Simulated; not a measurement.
# CaMg2Sb2, PBEsol: a self-consistent calculation at fixed positions

Program: an electronic-structure code (development build), plane waves with its own PAW datasets. The cell is a known structure type with other elements put in, at an estimated volume. It was generated, and needn't be a real material.

## Input

Lengths are in Å, energies in eV and positions fractional. Keys for the starting density, mixing and convergence are left out.

```yaml
crystal:
  lattice:
    - [2.258731, 3.912237, 0.0]
    - [-2.258731, 3.912237, 0.0]
    - [0.0, 0.0, 7.421545]
  atoms:
    - { symbol: Ca, position: [0.0, 0.0, 0.0] }
    - { symbol: Mg, position: [0.3333, 0.3334, 0.6342] }
    - { symbol: Mg, position: [0.6667, 0.6666, 0.3658] }
    - { symbol: Sb, position: [0.3333, 0.3334, 0.2507] }
    - { symbol: Sb, position: [0.6667, 0.6666, 0.7493] }
kpoints:
  mp_grid: { grid: [5, 5, 3], shift: [0.0, 0.0, 0.5] }
magnetization:
  spin_polarized: false
scf:
  occupations: { method: fermi_dirac, width: 0.0143 }
  lower_state_search: "off"
hamiltonian:
  pseudopotentials: { kind: paw }
  xc: pbesol
basis:
  ecutwfc: 420
```

## Result

- Free energy: -18437.5067 eV per cell, -3687.5013 eV per atom (its zero depends on the PAW datasets)
- Energy extrapolated to zero smearing: -18437.5067 eV per cell
- Valence electrons: 60
- k-points at the start of the run: 24
- Spin: not polarised

Electrons near each atom are the smooth valence density's integral over a sphere (radii in Å: Ca 1.40, Mg 1.40, Sb 1.40). The spheres may overlap, only waves up to 11 Å⁻¹ are summed, and the values aren't ionic charges.

| Atom | Electrons |
|---|---|
| Ca 1 | 8.43 |
| Mg 2 | 9.03 |
| Mg 3 | 9.03 |
| Sb 4 | 13.36 |
| Sb 5 | 13.36 |

Long-wave Fourier components of the smooth valence density, as its integral over the cell times exp(-iG·r), in electrons:

| h k l | d, Å | Re | Im |
|---|---|---|---|
| 0 0 1 | 7.421 | -3.59 | 0.00 |
| 1 1 0 | 3.912 | -11.9 | 0.00 |
| 1 0 0 | 3.912 | -11.9 | 0.00 |
| 0 1 0 | 3.912 | -12.0 | 0.00 |
| 0 0 2 | 3.711 | -16.2 | 0.00 |
| 1 1 1 | 3.461 | 18.9 | 0.00 |
| 1 1 -1 | 3.461 | 3.64 | 0.00 |
| 1 0 1 | 3.461 | 3.64 | 0.00 |
| 1 0 -1 | 3.461 | 18.9 | 0.00 |
| 0 1 1 | 3.461 | 3.65 | 0.00 |
| 0 1 -1 | 3.461 | 18.9 | 0.00 |
| 1 1 2 | 2.692 | 25.4 | 0.00 |
| 1 1 -2 | 2.692 | 2.48 | 0.00 |
| 1 0 2 | 2.692 | 2.48 | 0.00 |

This state isn't known to be the ground state.
